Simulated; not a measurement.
# O2Sr2Ti, HSE06: a self-consistent calculation at fixed positions

Program: an electronic-structure code (development build), plane waves with its own PAW datasets. The cell is a known structure type with other elements put in, then strained and with its atoms displaced. It was generated, and needn't be a real material.

## Input

Lengths are in Å, energies in eV and positions fractional. Keys for the starting density, mixing and convergence are left out.

```yaml
crystal:
  lattice:
    - [3.969473, -0.023459, -0.040134]
    - [-2.005053, 3.425541, 0.096753]
    - [-0.068779, 0.151751, 6.739835]
  atoms:
    - { symbol: O, position: [0.652158, 0.336171, 0.623609] }
    - { symbol: O, position: [0.317245, 0.62693, 0.366371] }
    - { symbol: Sr, position: [0.632753, 0.298137, 0.271709] }
    - { symbol: Sr, position: [0.321163, 0.636869, 0.719979] }
    - { symbol: Ti, position: [0.994896, 0.980515, 0.000815], spin: 1.0 }
kpoints:
  mp_grid: { grid: [3, 3, 2], shift: [0, 0, 0] }
magnetization:
  spin_polarized: true
scf:
  occupations: { method: fermi_dirac }
hamiltonian:
  pseudopotentials: { kind: paw }
  xc: hse06
basis:
  ecutwfc: 420
```

## Result

The hybrid ran on the mesh above. Its free energy and density were then corrected to a 5×5×3 mesh, by adding the change that a PBE run showed between the two meshes.

- Free energy: -10725.4874 eV per cell, -2145.0975 eV per atom (its zero depends on the PAW datasets)
- Valence electrons: 44
- k-points at the start of the run: 10
- Spin: collinear
- Total spin moment of the cell: about 3.3 μB

Electrons near each atom are the smooth valence density's integral over a sphere (radii in Å: O 0.95, Sr 1.40, Ti 1.40). The spheres may overlap, only waves up to 11 Å⁻¹ are summed, and the values aren't ionic charges. The spin moments are the program's own, from other spheres that don't overlap.

| Atom | Electrons | Spin moment, μB |
|---|---|---|
| O 1 | 5.64 | 0.07 |
| O 2 | 5.64 | 0.07 |
| Sr 3 | 8.34 | 0.05 |
| Sr 4 | 8.32 | 0.04 |
| Ti 5 | 10.80 | 2.24 |

Long-wave Fourier components of the smooth valence density, as its integral over the cell times exp(-iG·r), in electrons:

| h k l | d, Å | Re | Im |
|---|---|---|---|
| 0 0 1 | 6.734 | -0.18 | -0.37 |
| 1 -1 0 | 3.447 | -0.79 | -0.37 |
| 1 0 0 | 3.414 | -2.88 | -1.09 |
| 0 1 0 | 3.411 | -3.24 | -0.79 |
| 0 0 2 | 3.367 | -2.50 | -0.64 |
| 1 -1 -1 | 3.119 | 13.0 | -1.24 |
| 0 1 1 | 3.099 | 9.29 | 0.51 |
| 1 0 1 | 3.051 | 13.3 | 1.32 |
| 1 0 -1 | 3.038 | 9.53 | 0.04 |
| 1 -1 1 | 3.020 | 8.41 | -0.35 |
| 0 1 -1 | 2.989 | 14.5 | 2.36 |
| 1 -1 -2 | 2.458 | 14.7 | -1.23 |
| 0 1 2 | 2.452 | 5.40 | 0.95 |
| 1 0 2 | 2.404 | 14.7 | 1.58 |

This state isn't known to be the ground state. A hybrid can settle in a wrong state on a partly filled d or f shell, so these values are doubtful.
